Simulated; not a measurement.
# Sc3Ag3Sn3, r2SCAN: a self-consistent calculation at fixed positions

Program: an electronic-structure code (development build), plane waves with its own PAW datasets. The cell is strained, with displaced atoms. It was generated, and needn't be a real material.

## Input

Lengths are in Å, energies in eV and positions fractional. Keys for the starting density, mixing and convergence are left out.

```yaml
crystal:
  lattice:
    - [3.665571, 6.43372, 0.132673]
    - [-3.465082, 6.317968, 0.242522]
    - [-0.067303, 0.132718, 4.533661]
  atoms:
    - { symbol: Sc, position: [0.574917, 0.450647, 0.476134] }
    - { symbol: Sc, position: [0.416313, 0.010272, 0.494849] }
    - { symbol: Sc, position: [0.022769, 0.549143, 0.526809] }
    - { symbol: Ag, position: [0.206965, 0.777004, 0.995036] }
    - { symbol: Ag, position: [0.73975, 0.017742, 0.983703] }
    - { symbol: Ag, position: [0.972681, 0.263699, 0.979834] }
    - { symbol: Sn, position: [0.648238, 0.690666, 0.993985] }
    - { symbol: Sn, position: [0.358286, 0.311472, 0.97584] }
    - { symbol: Sn, position: [0.999558, 0.014011, 0.462234] }
kpoints:
  mp_grid: { grid: [3, 3, 4], shift: [0.0, 0.5, 0.5] }
magnetization:
  spin_polarized: false
scf:
  occupations: { method: gaussian, width: 0.1432 }
  lower_state_search: "off"
hamiltonian:
  pseudopotentials: { kind: paw }
  xc: r2scan
basis:
  ecutwfc: 500
```

## Result

- Free energy: -47352.8541 eV per cell, -5261.4282 eV per atom (its zero depends on the PAW datasets)
- Energy extrapolated to zero smearing: -47352.8482 eV per cell
- Valence electrons: 132
- k-points at the start of the run: 18
- Spin: not polarised

Electrons near each atom are the smooth valence density's integral over a sphere (radii in Å: Sc 1.40, Ag 1.40, Sn 1.40). The spheres may overlap, only waves up to 11 Å⁻¹ are summed, and the values aren't ionic charges.

| Atom | Electrons |
|---|---|
| Sc 1 | 9.30 |
| Sc 2 | 9.36 |
| Sc 3 | 9.27 |
| Ag 4 | 18.11 |
| Ag 5 | 18.19 |
| Ag 6 | 18.15 |
| Sn 7 | 12.42 |
| Sn 8 | 12.47 |
| Sn 9 | 12.38 |

Long-wave Fourier components of the smooth valence density, as the integral over the cell of the density times exp(-iG·r), in electrons:

| h k l | d, Å | Re | Im |
|---|---|---|---|
| 1 1 0 | 6.365 | 11.6 | -0.53 |
| 1 0 0 | 6.308 | 10.4 | 2.06 |
| 0 1 0 | 6.131 | 13.0 | -3.70 |
| 0 0 1 | 4.526 | 33.4 | 3.50 |
| 1 1 1 | 3.797 | 1.34 | -0.74 |
| 0 1 1 | 3.743 | 7.07 | -2.10 |
| 2 1 0 | 3.700 | 15.3 | -14.7 |
| 1 0 1 | 3.680 | 1.64 | 5.41 |
| 1 0 -1 | 3.675 | 1.52 | 3.70 |
| 1 2 0 | 3.594 | 8.50 | 17.2 |
| 1 1 -1 | 3.589 | 4.75 | 8.09 |
| 1 -1 0 | 3.563 | 0.63 | 12.0 |
| 0 1 -1 | 3.548 | 3.77 | 1.70 |
| 2 2 0 | 3.183 | 1.03 | -1.36 |

This state isn't known to be the ground state.
